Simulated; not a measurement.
# InIr3Ho, a composed functional: a self-consistent calculation at fixed positions

Program: an electronic-structure code (development build), plane waves with its own PAW datasets. The cell is a known structure type with other elements put in, at an estimated volume. It was generated, and needn't be a real material.

## Input

Lengths are in Å, energies in eV and positions fractional. Keys for the starting density, mixing and convergence are left out.

```yaml
crystal:
  lattice:
    - [4.594074, 0.0, 0.0]
    - [0.0, 4.594074, 0.0]
    - [0.0, 0.0, 4.594074]
  atoms:
    - { symbol: In, position: [0.5, 0.5, 0.5] }
    - { symbol: Ir, position: [0.0, 0.5, 0.5] }
    - { symbol: Ir, position: [0.5, 0.0, 0.5] }
    - { symbol: Ir, position: [0.5, 0.5, 0.0] }
    - { symbol: Ho, position: [0.0, 0.0, 0.0] }
kpoints:
  mp_grid: { grid: [4, 4, 4], shift: [0.5, 0.5, 0.5] }
magnetization:
  spin_polarized: false
scf:
  occupations: { method: fermi_dirac }
  lower_state_search: "off"
hamiltonian:
  pseudopotentials: { kind: paw }
  xc:
    exchange: { pbe: { weight: 1.0, kappa: 0.568, mu: 0.2626 } }
    correlation: { pbe: { weight: 1.0, beta: 0.0422 } }
basis:
  ecutwfc: 420
```

## Result

- Free energy: -53015.6799 eV per cell, -10603.1360 eV per atom (its zero depends on the PAW datasets)
- Energy extrapolated to zero smearing: -53015.2474 eV per cell
- Valence electrons: 85
- k-points at the start of the run: 4
- Spin: not polarised

Electrons near each atom are the smooth valence density's integral over a sphere (radii in Å: In 1.40, Ir 1.40, Ho 1.40). The spheres may overlap, only waves up to 11 Å⁻¹ are summed, and the values aren't ionic charges.

| Atom | Electrons |
|---|---|
| In 1 | 13.30 |
| Ir 2 | 16.13 |
| Ir 3 | 16.13 |
| Ir 4 | 16.13 |
| Ho 5 | 18.80 |

Long-wave Fourier components of the smooth valence density, as its integral over the cell times exp(-iG·r), in electrons:

| h k l | d, Å | Re | Im |
|---|---|---|---|
| 0 0 1 | 4.594 | -6.51 | 0.00 |
| 0 1 0 | 4.594 | -6.51 | 0.00 |
| 1 0 0 | 4.594 | -6.51 | 0.00 |
| 0 1 1 | 3.248 | 11.5 | 0.00 |
| 0 1 -1 | 3.248 | 11.5 | 0.00 |
| 1 0 1 | 3.248 | 11.5 | 0.00 |
| 1 0 -1 | 3.248 | 11.5 | 0.00 |
| 1 1 0 | 3.248 | 11.5 | 0.00 |
| 1 -1 0 | 3.248 | 11.5 | 0.00 |
| 1 1 1 | 2.652 | 31.8 | 0.00 |
| 1 1 -1 | 2.652 | 31.8 | 0.00 |
| 1 -1 1 | 2.652 | 31.8 | 0.00 |
| 1 -1 -1 | 2.652 | 31.8 | 0.00 |
| 0 0 2 | 2.297 | 38.1 | 0.00 |

This state isn't known to be the ground state.
